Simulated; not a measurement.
# I2Sb2Se4Cu2, a composed functional +U: a self-consistent calculation at fixed positions

Program: an electronic-structure code (development build), plane waves with its own PAW datasets. The cell is a slab in vacuum. It was generated, and needn't be a real material.

## Input

Lengths are in Å, energies in eV and positions fractional. Keys for the starting density, mixing and convergence are left out.

```yaml
crystal:
  lattice:
    - [10.210033, 0.0, 0.0]
    - [0.129222, -7.014031, 0.0]
    - [0.0, 0.0, 11.421592]
  atoms:
    - { symbol: I, position: [0.924241, 0.630636, 0.181091] }
    - { symbol: I, position: [0.083821, 0.14162, 0.259521] }
    - { symbol: Sb, position: [0.314826, 0.482312, 0.171613] }
    - { symbol: Sb, position: [0.69225, 0.260509, 0.312297] }
    - { symbol: Se, position: [0.753867, 0.097718, 0.079261] }
    - { symbol: Se, position: [0.276424, 0.846929, 0.029213] }
    - { symbol: Se, position: [0.551043, 0.619575, 0.206045] }
    - { symbol: Se, position: [0.463447, 0.140715, 0.283013] }
    - { symbol: Cu, position: [0.49658, 0.94117, 0.063136], spin: 1.0 }
    - { symbol: Cu, position: [0.013408, 0.953389, 0.053876], spin: -1.0 }
kpoints:
  mp_grid: { grid: [2, 3, 1], shift: [0.5, 0.5, 0.0] }
magnetization:
  spin_polarized: true
scf:
  occupations: { method: cold, width: 0.0125 }
hamiltonian:
  pseudopotentials: { kind: paw }
  xc: { exchange: slater, correlation: lyp }
  hubbard:
    projectors: all-electron-ortho-atomic
    sites: [{ species: Cu, l: d, u_eff: 3.08 }]
basis:
  ecutwfc: 420
```

## Result

- Free energy: -61549.1315 eV per cell, -6154.9131 eV per atom (its zero depends on the PAW datasets)
- Energy extrapolated to zero smearing: -61549.1315 eV per cell
- Valence electrons: 166
- k-points at the start of the run: 3
- Spin: collinear
- Total spin moment of the cell: about 0.0 μB

Electrons near each atom are the smooth valence density's integral over a sphere (radii in Å: I 1.40, Sb 1.40, Se 1.40, Cu 1.40). The spheres may overlap, only waves up to 11 Å⁻¹ are summed, and the values aren't ionic charges. The spin moments are the program's own, from other spheres that don't overlap.

| Atom | Electrons | Spin moment, μB |
|---|---|---|
| I 1 | 14.92 | -0.08 |
| I 2 | 14.95 | 0.01 |
| Sb 3 | 12.78 | 0.00 |
| Sb 4 | 12.86 | 0.00 |
| Se 5 | 14.61 | -0.15 |
| Se 6 | 14.72 | 0.10 |
| Se 7 | 14.72 | 0.01 |
| Se 8 | 14.83 | 0.05 |
| Cu 9 | 18.14 | 0.03 |
| Cu 10 | 18.04 | -0.01 |

Long-wave Fourier components of the smooth valence density, as its integral over the cell times exp(-iG·r), in electrons:

| h k l | d, Å | Re | Im |
|---|---|---|---|
| 0 0 1 | 11.422 | 71.8 | -111 |
| 1 0 0 | 10.208 | -14.1 | -0.93 |
| 1 0 1 | 7.611 | 5.99 | 4.08 |
| 1 0 -1 | 7.611 | -2.83 | -20.6 |
| 0 1 0 | 7.014 | 38.1 | -1.30 |
| 0 1 1 | 5.977 | 20.5 | 22.9 |
| 0 1 -1 | 5.977 | 47.7 | 35.4 |
| 1 1 0 | 5.831 | 19.2 | 0.68 |
| 1 -1 0 | 5.732 | -9.88 | -4.82 |
| 0 0 2 | 5.711 | -17.8 | -53.0 |
| 1 1 1 | 5.194 | 16.5 | -5.38 |
| 1 1 -1 | 5.194 | 11.2 | 4.08 |
| 1 -1 1 | 5.123 | -14.4 | 4.70 |
| 1 -1 -1 | 5.123 | -4.92 | 12.7 |

This state isn't known to be the ground state.
